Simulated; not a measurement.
# Cr4F12, PBE: a self-consistent calculation at fixed positions

Program: an electronic-structure code (development build), plane waves with its own PAW datasets. The cell matches entry 2102659 of the Crystallography Open Database, at 0.966 times its volume per atom.

## Input

Lengths are in Å, energies in eV and positions fractional. Keys for the starting density, mixing and convergence are left out.

```yaml
crystal:
  lattice:
    - [0.0, 2.64034548, 8.67423751]
    - [4.57319715, 0.0, 0.0]
    - [0.0, -2.64033559, 4.33711876]
  atoms:
    - { symbol: Cr, position: [0.0, 0.0, 0.0] }
    - { symbol: Cr, position: [0.5, 0.5, 0.0] }
    - { symbol: Cr, position: [0.0, 0.5, 0.5] }
    - { symbol: Cr, position: [0.5, 0.0, 0.5] }
    - { symbol: F, position: [0.25, 0.659, 0.25] }
    - { symbol: F, position: [0.75, 0.159, 0.25] }
    - { symbol: F, position: [0.0795, 0.1705, 0.591] }
    - { symbol: F, position: [0.5795, 0.6705, 0.591] }
    - { symbol: F, position: [0.4205, 0.1705, 0.909] }
    - { symbol: F, position: [0.9205, 0.6705, 0.909] }
    - { symbol: F, position: [0.25, 0.841, 0.75] }
    - { symbol: F, position: [0.75, 0.341, 0.75] }
    - { symbol: F, position: [0.4205, 0.3295, 0.409] }
    - { symbol: F, position: [0.9205, 0.8295, 0.409] }
    - { symbol: F, position: [0.0795, 0.3295, 0.091] }
    - { symbol: F, position: [0.5795, 0.8295, 0.091] }
kpoints:
  mp_grid: { grid: [3, 4, 5], shift: [0.5, 0.5, 0.0] }
magnetization:
  spin_polarized: true
scf:
  occupations: { method: fermi_dirac }
hamiltonian:
  pseudopotentials: { kind: paw }
  xc: pbe
basis:
  ecutwfc: 420
```

## Result

- Free energy: -23218.5974 eV per cell, -1451.1623 eV per atom (its zero depends on the PAW datasets)
- Energy extrapolated to zero smearing: -23218.5973 eV per cell
- Valence electrons: 140
- k-points at the start of the run: 30 (the crystal's symmetry wasn't imposed)
- Spin: collinear
- Total spin moment of the cell: about 0.0 μB

Electrons near each atom are the smooth valence density's integral over a sphere (radii in Å: Cr 1.40, F 0.96). The spheres may overlap, only waves up to 11 Å⁻¹ are summed, and the values aren't ionic charges. The spin moments are the program's own, from other spheres that don't overlap.

| Atom | Electrons | Spin moment, μB |
|---|---|---|
| Cr 1 | 14.92 | -2.23 |
| Cr 2 | 14.92 | -2.23 |
| Cr 3 | 14.92 | 2.23 |
| Cr 4 | 14.92 | 2.23 |
| F 5 | 6.80 | 0.00 |
| F 6 | 6.80 | 0.00 |
| F 7 | 6.80 | 0.00 |
| F 8 | 6.80 | 0.00 |
| F 9 | 6.80 | 0.00 |
| F 10 | 6.80 | 0.00 |
| F 11 | 6.80 | 0.00 |
| F 12 | 6.80 | 0.00 |
| F 13 | 6.80 | 0.00 |
| F 14 | 6.80 | 0.00 |
| F 15 | 6.80 | 0.00 |
| F 16 | 6.80 | 0.00 |

Long-wave Fourier components of the smooth valence density, as its integral over the cell times exp(-iG·r), in electrons:

| h k l | d, Å | Re | Im |
|---|---|---|---|
| 2 0 0 | 3.383 | 41.3 | 0.00 |
| 1 1 1 | 3.383 | 41.3 | 0.00 |
| 1 -1 1 | 3.383 | 41.3 | 0.00 |
| 3 1 1 | 2.514 | 31.1 | 0.00 |
| 3 -1 1 | 2.514 | 31.1 | 0.00 |
| 2 0 2 | 2.514 | 31.1 | 0.00 |
| 1 1 -1 | 2.287 | 3.18 | 0.00 |
| 1 -1 -1 | 2.287 | 3.18 | 0.00 |
| 0 2 0 | 2.287 | 3.18 | 0.00 |
| 4 0 2 | 2.169 | -23.1 | 0.00 |
| 3 1 0 | 2.023 | -41.9 | 0.00 |
| 3 -1 0 | 2.023 | 41.9 | 0.00 |
| 1 1 2 | 2.023 | -41.9 | 0.00 |
| 1 -1 2 | 2.023 | 41.9 | 0.00 |

This state isn't known to be the ground state.
